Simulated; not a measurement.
# I2Lu, a composed functional: a self-consistent calculation at fixed positions

Program: an electronic-structure code (development build), plane waves with its own PAW datasets. The cell is disordered. It was generated, and needn't be a real material.

## Input

Lengths are in Å, energies in eV and positions fractional. Keys for the starting density, mixing and convergence are left out.

```yaml
crystal:
  lattice:
    - [4.576164, -0.057445, 0.078936]
    - [-0.118075, 4.494508, 0.792486]
    - [-0.258773, 0.011588, 5.014788]
  atoms:
    - { symbol: I, position: [0.774785, 0.717027, 0.693665] }
    - { symbol: I, position: [0.371083, 0.176479, 0.793864] }
    - { symbol: Lu, position: [0.920938, 0.294796, 0.254383] }
kpoints:
  mp_grid: { grid: [4, 4, 4], shift: [0.5, 0.5, 0.0] }
magnetization:
  spin_polarized: false
scf:
  occupations: { method: fermi_dirac }
  lower_state_search: "off"
hamiltonian:
  pseudopotentials: { kind: paw }
  xc: { exchange: slater, correlation: none }
basis:
  ecutwfc: 420
```

## Result

- Free energy: -28728.7320 eV per cell, -9576.2440 eV per atom (its zero depends on the PAW datasets)
- Energy extrapolated to zero smearing: -28728.7037 eV per cell
- Valence electrons: 59
- k-points at the start of the run: 32
- Spin: not polarised

Electrons near each atom are the smooth valence density's integral over a sphere (radii in Å: I 1.40, Lu 1.40). The spheres may overlap, only waves up to 11 Å⁻¹ are summed, and the values aren't ionic charges.

| Atom | Electrons |
|---|---|
| I 1 | 15.14 |
| I 2 | 15.12 |
| Lu 3 | 22.63 |

Long-wave Fourier components of the smooth valence density, as its integral over the cell times exp(-iG·r), in electrons:

| h k l | d, Å | Re | Im |
|---|---|---|---|
| 0 0 1 | 4.940 | -1.61 | 5.00 |
| 1 0 0 | 4.572 | 11.0 | 13.2 |
| 0 1 0 | 4.491 | -2.53 | -18.5 |
| 0 1 1 | 3.659 | -16.4 | 1.62 |
| 1 0 -1 | 3.405 | -9.33 | 15.4 |
| 1 0 1 | 3.309 | 2.98 | -27.6 |
| 1 -1 0 | 3.253 | 1.23 | -1.25 |
| 1 1 0 | 3.158 | -16.8 | -14.6 |
| 0 1 -1 | 3.066 | 19.3 | -12.8 |
| 1 -1 -1 | 2.922 | -26.1 | -25.3 |
| 1 1 1 | 2.796 | -17.6 | -19.7 |
| 1 -1 1 | 2.549 | 19.9 | 19.7 |
| 1 1 -1 | 2.543 | 17.7 | 20.5 |
| 0 0 2 | 2.470 | -28.4 | -0.22 |

This state isn't known to be the ground state.
